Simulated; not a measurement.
# H8Li2Ca4CsCdN3O6, r2SCAN: a self-consistent calculation at fixed positions

Program: an electronic-structure code (development build), plane waves with its own PAW datasets. The cell is a stack of two films. It was generated, and needn't be a real material.

## Input

Lengths are in Å, energies in eV and positions fractional. Keys for the starting density, mixing and convergence are left out.

```yaml
crystal:
  lattice:
    - [5.4112, -0.032946, 0.082635]
    - [-0.035122, 5.838116, 0.003788]
    - [0.186112, 0.008003, 11.75497]
  atoms:
    - { symbol: H, position: [0.117947, 0.290241, 0.256474] }
    - { symbol: H, position: [0.632621, 0.830139, 0.038911] }
    - { symbol: H, position: [0.10048, 0.830323, 0.026819] }
    - { symbol: H, position: [0.586303, 0.287579, 0.256986] }
    - { symbol: Li, position: [0.364328, 0.102847, 0.328994] }
    - { symbol: Li, position: [0.862721, 0.791104, 0.462096] }
    - { symbol: H, position: [0.361534, 0.898528, 0.215763] }
    - { symbol: H, position: [0.858843, 0.194909, 0.078032] }
    - { symbol: H, position: [0.85186, 0.646676, 0.334678] }
    - { symbol: H, position: [0.367604, 0.287077, 0.454794] }
    - { symbol: Ca, position: [0.369559, 0.626344, 0.361372] }
    - { symbol: Ca, position: [0.873233, 0.322081, 0.429224] }
    - { symbol: Ca, position: [0.870083, 0.961373, 0.212739] }
    - { symbol: Ca, position: [0.351904, 0.14712, 0.065875] }
    - { symbol: Cs, position: [0.277069, 0.961993, 0.57052] }
    - { symbol: Cd, position: [0.793953, 0.462581, 0.779988] }
    - { symbol: "N", position: [0.276602, 0.46102, 0.778275] }
    - { symbol: "N", position: [0.795604, 0.96698, 0.781703] }
    - { symbol: "N", position: [0.780053, 0.46644, 0.562864] }
    - { symbol: O, position: [0.290525, 0.212026, 0.785717] }
    - { symbol: O, position: [0.295507, 0.728433, 0.787464] }
    - { symbol: O, position: [0.795336, 0.969845, 0.664829] }
    - { symbol: O, position: [0.793304, 0.959283, 0.900487] }
    - { symbol: O, position: [0.543125, 0.450051, 0.56548] }
    - { symbol: O, position: [0.047876, 0.457649, 0.563055] }
kpoints:
  mp_grid: { grid: [4, 3, 2], shift: [0.5, 0.5, 0.0] }
magnetization:
  spin_polarized: false
scf:
  occupations: { method: fermi_dirac }
  lower_state_search: "off"
hamiltonian:
  pseudopotentials: { kind: paw }
  xc: r2scan
basis:
  ecutwfc: 500
```

## Result

- Free energy: -26317.6774 eV per cell, -1052.7071 eV per atom (its zero depends on the PAW datasets)
- Energy extrapolated to zero smearing: -26317.4224 eV per cell
- Valence electrons: 134
- k-points at the start of the run: 12
- Spin: not polarised

Electrons near each atom are the smooth valence density's integral over a sphere (radii in Å: H 0.66, Li 1.40, Ca 1.40, Cs 1.40, Cd 1.40, N 1.02, O 0.95). The spheres may overlap, only waves up to 11 Å⁻¹ are summed, and the values aren't ionic charges.

| Atom | Electrons |
|---|---|
| H 1 | 0.63 |
| H 2 | 0.55 |
| H 3 | 0.56 |
| H 4 | 0.63 |
| Li 5 | 3.16 |
| Li 6 | 2.90 |
| H 7 | 0.65 |
| H 8 | 0.61 |
| H 9 | 0.67 |
| H 10 | 0.66 |
| Ca 11 | 8.41 |
| Ca 12 | 9.35 |
| Ca 13 | 8.46 |
| Ca 14 | 8.28 |
| Cs 15 | 6.74 |
| Cd 16 | 18.46 |
| N 17 | 4.73 |
| N 18 | 5.14 |
| N 19 | 5.73 |
| O 20 | 5.53 |
| O 21 | 5.41 |
| O 22 | 5.67 |
| O 23 | 5.49 |
| O 24 | 5.87 |
| O 25 | 5.68 |

Long-wave Fourier components of the smooth valence density, as its integral over the cell times exp(-iG·r), in electrons:

| h k l | d, Å | Re | Im |
|---|---|---|---|
| 0 0 1 | 11.751 | -19.2 | 26.1 |
| 0 0 2 | 5.875 | -18.0 | 6.32 |
| 0 1 0 | 5.838 | -7.61 | -10.3 |
| 1 0 0 | 5.409 | 6.05 | 13.9 |
| 0 1 1 | 5.231 | 21.9 | -16.9 |
| 0 1 -1 | 5.225 | 18.2 | 17.3 |
| 1 0 1 | 4.973 | -15.5 | 1.81 |
| 1 0 -1 | 4.856 | 8.79 | -5.53 |
| 0 1 2 | 4.144 | -1.30 | -16.5 |
| 0 1 -2 | 4.138 | 6.36 | 7.38 |
| 1 0 2 | 4.043 | -5.26 | -7.50 |
| 1 -1 0 | 3.992 | -0.86 | -4.03 |
| 1 1 0 | 3.944 | 1.76 | -6.27 |
| 1 0 -2 | 3.919 | -0.19 | -7.71 |

This state isn't known to be the ground state.
